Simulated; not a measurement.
# DyO6C3H3, PBE: a self-consistent calculation at fixed positions

Program: an electronic-structure code (development build), plane waves with its own PAW datasets. The cell comes from a database entry, at a slightly scaled volume.

## Input

Lengths are in Å, energies in eV and positions fractional. Keys for the starting density, mixing and convergence are left out.

```yaml
crystal:
  lattice:
    - [5.221587, 3.014682, 1.324837]
    - [-5.221587, 3.014682, 1.324837]
    - [0.0, -6.029374, 1.324837]
  atoms:
    - { symbol: Dy, position: [0.06803, 0.06803, 0.06803] }
    - { symbol: O, position: [0.1817, 0.1818, 0.785] }
    - { symbol: O, position: [0.785, 0.1817, 0.1818] }
    - { symbol: O, position: [0.1818, 0.785, 0.1817] }
    - { symbol: O, position: [0.4791, 0.4792, 0.7302] }
    - { symbol: O, position: [0.7302, 0.4791, 0.4792] }
    - { symbol: O, position: [0.4792, 0.7302, 0.4791] }
    - { symbol: C, position: [0.4575, 0.4574, 0.9191] }
    - { symbol: C, position: [0.9191, 0.4575, 0.4574] }
    - { symbol: C, position: [0.4574, 0.9191, 0.4575] }
    - { symbol: H, position: [0.693896, 0.693796, 0.213875] }
    - { symbol: H, position: [0.213875, 0.693896, 0.693796] }
    - { symbol: H, position: [0.693796, 0.213875, 0.693896] }
kpoints:
  mp_grid: { grid: [5, 5, 5], shift: [0.5, 0.5, 0.5] }
magnetization:
  spin_polarized: false
scf:
  occupations: { method: fermi_dirac }
  lower_state_search: "off"
hamiltonian:
  pseudopotentials: { kind: paw }
  xc: pbe
basis:
  ecutwfc: 420
```

## Result

- Free energy: -14809.3199 eV per cell, -1139.1785 eV per atom (its zero depends on the PAW datasets)
- Energy extrapolated to zero smearing: -14808.9091 eV per cell
- Valence electrons: 71
- k-points at the start of the run: 23
- Spin: not polarised

Electrons near each atom are the smooth valence density's integral over a sphere (radii in Å: Dy 1.40, O 0.95, C 1.06, H 0.66). The spheres may overlap, only waves up to 11 Å⁻¹ are summed, and the values aren't ionic charges.

| Atom | Electrons |
|---|---|
| Dy 1 | 17.70 |
| O 2 | 5.97 |
| O 3 | 5.97 |
| O 4 | 5.97 |
| O 5 | 5.94 |
| O 6 | 5.94 |
| O 7 | 5.94 |
| C 8 | 5.56 |
| C 9 | 5.56 |
| C 10 | 5.56 |
| H 11 | 0.90 |
| H 12 | 0.90 |
| H 13 | 0.90 |

Long-wave Fourier components of the smooth valence density, as its integral over the cell times exp(-iG·r), in electrons:

| h k l | d, Å | Re | Im |
|---|---|---|---|
| 0 1 -1 | 5.222 | 14.9 | 0.00 |
| 1 0 -1 | 5.222 | 14.9 | 0.00 |
| 1 -1 0 | 5.222 | 14.9 | 0.00 |
| 0 0 1 | 3.639 | 4.68 | -5.83 |
| 0 1 0 | 3.639 | 4.68 | -5.83 |
| 1 0 0 | 3.639 | 4.68 | -5.83 |
| 2 -1 -1 | 3.015 | -0.82 | 0.84 |
| 1 1 -2 | 3.015 | -0.82 | -0.84 |
| 1 -2 1 | 3.015 | -0.82 | -0.84 |
| 1 1 -1 | 2.985 | 15.3 | 10.0 |
| 1 -1 1 | 2.985 | 15.3 | 10.0 |
| 1 -1 -1 | 2.985 | 15.3 | -10.0 |
| 0 2 -2 | 2.611 | 20.3 | 0.01 |
| 2 0 -2 | 2.611 | 20.3 | -0.01 |

This state isn't known to be the ground state.
